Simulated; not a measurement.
# Tb2Cu2Sb4, r2SCAN +U: a self-consistent calculation at fixed positions

Program: an electronic-structure code (development build), plane waves with its own PAW datasets. The cell is strained, with displaced atoms. It was generated, and needn't be a real material.

## Input

Lengths are in Å, energies in eV and positions fractional. Keys for the starting density, mixing and convergence are left out.

```yaml
crystal:
  lattice:
    - [4.363088, -0.034988, 0.001127]
    - [-0.034988, 4.058012, 0.057321]
    - [0.002618, 0.133164, 10.118363]
  atoms:
    - { symbol: Tb, position: [0.25937, 0.260731, 0.752507] }
    - { symbol: Tb, position: [0.761029, 0.764619, 0.252632] }
    - { symbol: Cu, position: [0.736403, 0.246427, 0.004288] }
    - { symbol: Cu, position: [0.237685, 0.758124, 0.014303] }
    - { symbol: Sb, position: [0.766274, 0.250219, 0.5013] }
    - { symbol: Sb, position: [0.258469, 0.72378, 0.507101] }
    - { symbol: Sb, position: [0.235248, 0.248081, 0.161131] }
    - { symbol: Sb, position: [0.735776, 0.717337, 0.840449] }
kpoints:
  mp_grid: { grid: [4, 5, 2], shift: [0.5, 0.5, 0.5] }
magnetization:
  spin_polarized: true
scf:
  occupations: { method: fermi_dirac }
hamiltonian:
  pseudopotentials: { kind: paw }
  xc: r2scan
  hubbard:
    projectors: all-electron-ortho-atomic
    sites: [{ species: Tb, l: f, u_eff: 2.23 }]
basis:
  ecutwfc: 500
```

## Result

- Free energy: -59177.6553 eV per cell, -7397.2069 eV per atom (its zero depends on the PAW datasets)
- Energy extrapolated to zero smearing: -59177.6178 eV per cell
- Valence electrons: 136
- k-points at the start of the run: 20
- Spin: collinear
- Total spin moment of the cell: about 0.0 μB

Electrons near each atom are the smooth valence density's integral over a sphere (radii in Å: Tb 1.40, Cu 1.40, Sb 1.40). The spheres may overlap, only waves up to 11 Å⁻¹ are summed, and the values aren't ionic charges. The spin moments are the program's own, from other spheres that don't overlap.

| Atom | Electrons | Spin moment, μB |
|---|---|---|
| Tb 1 | 16.71 | -6.05 |
| Tb 2 | 16.70 | 6.06 |
| Cu 3 | 18.60 | 0.00 |
| Cu 4 | 18.62 | 0.00 |
| Sb 5 | 13.20 | -0.01 |
| Sb 6 | 13.21 | 0.01 |
| Sb 7 | 13.41 | -0.02 |
| Sb 8 | 13.33 | 0.02 |

Long-wave Fourier components of the smooth valence density, as its integral over the cell times exp(-iG·r), in electrons:

| h k l | d, Å | Re | Im |
|---|---|---|---|
| 0 0 1 | 10.116 | 23.7 | -1.48 |
| 0 0 2 | 5.058 | 17.0 | -4.17 |
| 1 0 0 | 4.363 | 0.61 | -0.06 |
| 0 1 0 | 4.056 | -2.38 | -0.42 |
| 1 0 1 | 4.007 | 7.87 | -3.84 |
| 1 0 -1 | 4.005 | -9.24 | 3.31 |
| 0 1 1 | 3.801 | 11.4 | -4.64 |
| 0 1 -1 | 3.730 | -7.76 | 3.84 |
| 0 0 3 | 3.372 | -8.58 | -3.54 |
| 1 0 2 | 3.305 | -19.8 | -1.31 |
| 1 0 -2 | 3.302 | 20.1 | 2.12 |
| 0 1 2 | 3.207 | -14.2 | -1.97 |
| 0 1 -2 | 3.123 | 13.9 | 1.70 |
| 1 -1 0 | 2.996 | -6.03 | 0.07 |

This state isn't known to be the ground state. An open f shell has many self-consistent states, and a run often ends in a higher one.
